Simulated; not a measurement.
# Ga2H2Sr, r2SCAN: a self-consistent calculation at fixed positions

Program: an electronic-structure code (development build), plane waves with its own PAW datasets. The cell is strained, with displaced atoms. It was generated, and needn't be a real material.

## Input

Lengths are in Å, energies in eV and positions fractional. Keys for the starting density, mixing and convergence are left out.

```yaml
crystal:
  lattice:
    - [2.116647, 3.597498, 0.053276]
    - [-2.239512, 3.668434, 0.020597]
    - [0.034954, 0.045619, 4.76112]
  atoms:
    - { symbol: Ga, position: [0.311066, 0.321875, 0.462053] }
    - { symbol: Ga, position: [0.646725, 0.648818, 0.544128] }
    - { symbol: H, position: [0.320115, 0.345702, 0.10635] }
    - { symbol: H, position: [0.658527, 0.660157, 0.889858] }
    - { symbol: Sr, position: [0.982454, 0.986855, 0.020691] }
kpoints:
  mp_grid: { grid: [5, 5, 4], shift: [0.0, 0.5, 0.0] }
magnetization:
  spin_polarized: false
scf:
  occupations: { method: gaussian, width: 0.1542 }
  lower_state_search: "off"
hamiltonian:
  pseudopotentials: { kind: paw }
  xc: r2scan
basis:
  ecutwfc: 500
```

## Result

- Free energy: -11170.0067 eV per cell, -2234.0013 eV per atom (its zero depends on the PAW datasets)
- Energy extrapolated to zero smearing: -11170.0050 eV per cell
- Valence electrons: 38
- k-points at the start of the run: 51
- Spin: not polarised

Electrons near each atom are the smooth valence density's integral over a sphere (radii in Å: Ga 1.40, H 0.66, Sr 1.40). The spheres may overlap, only waves up to 11 Å⁻¹ are summed, and the values aren't ionic charges.

| Atom | Electrons |
|---|---|
| Ga 1 | 12.34 |
| Ga 2 | 12.37 |
| H 3 | 0.69 |
| H 4 | 0.70 |
| Sr 5 | 8.04 |

Long-wave Fourier components of the smooth valence density, as the integral over the cell of the density times exp(-iG·r), in electrons:

| h k l | d, Å | Re | Im |
|---|---|---|---|
| 0 0 1 | 4.760 | -13.2 | -0.48 |
| 0 1 0 | 3.791 | -5.60 | -0.47 |
| 1 0 0 | 3.680 | -5.00 | -0.74 |
| 1 1 0 | 3.631 | -4.78 | -1.14 |
| 0 1 -1 | 2.969 | 17.5 | 2.41 |
| 0 1 1 | 2.961 | 8.26 | 0.16 |
| 1 0 1 | 2.945 | 7.77 | 0.32 |
| 1 1 1 | 2.915 | 16.9 | 2.85 |
| 1 0 -1 | 2.880 | 16.8 | 2.94 |
| 1 1 -1 | 2.859 | 7.14 | 2.40 |
| 0 0 2 | 2.380 | 17.3 | -1.37 |
| 1 -1 0 | 2.177 | 18.5 | 0.76 |
| 1 2 0 | 2.146 | 17.5 | 5.29 |
| 2 1 0 | 2.086 | 16.7 | 5.83 |

This state isn't known to be the ground state.
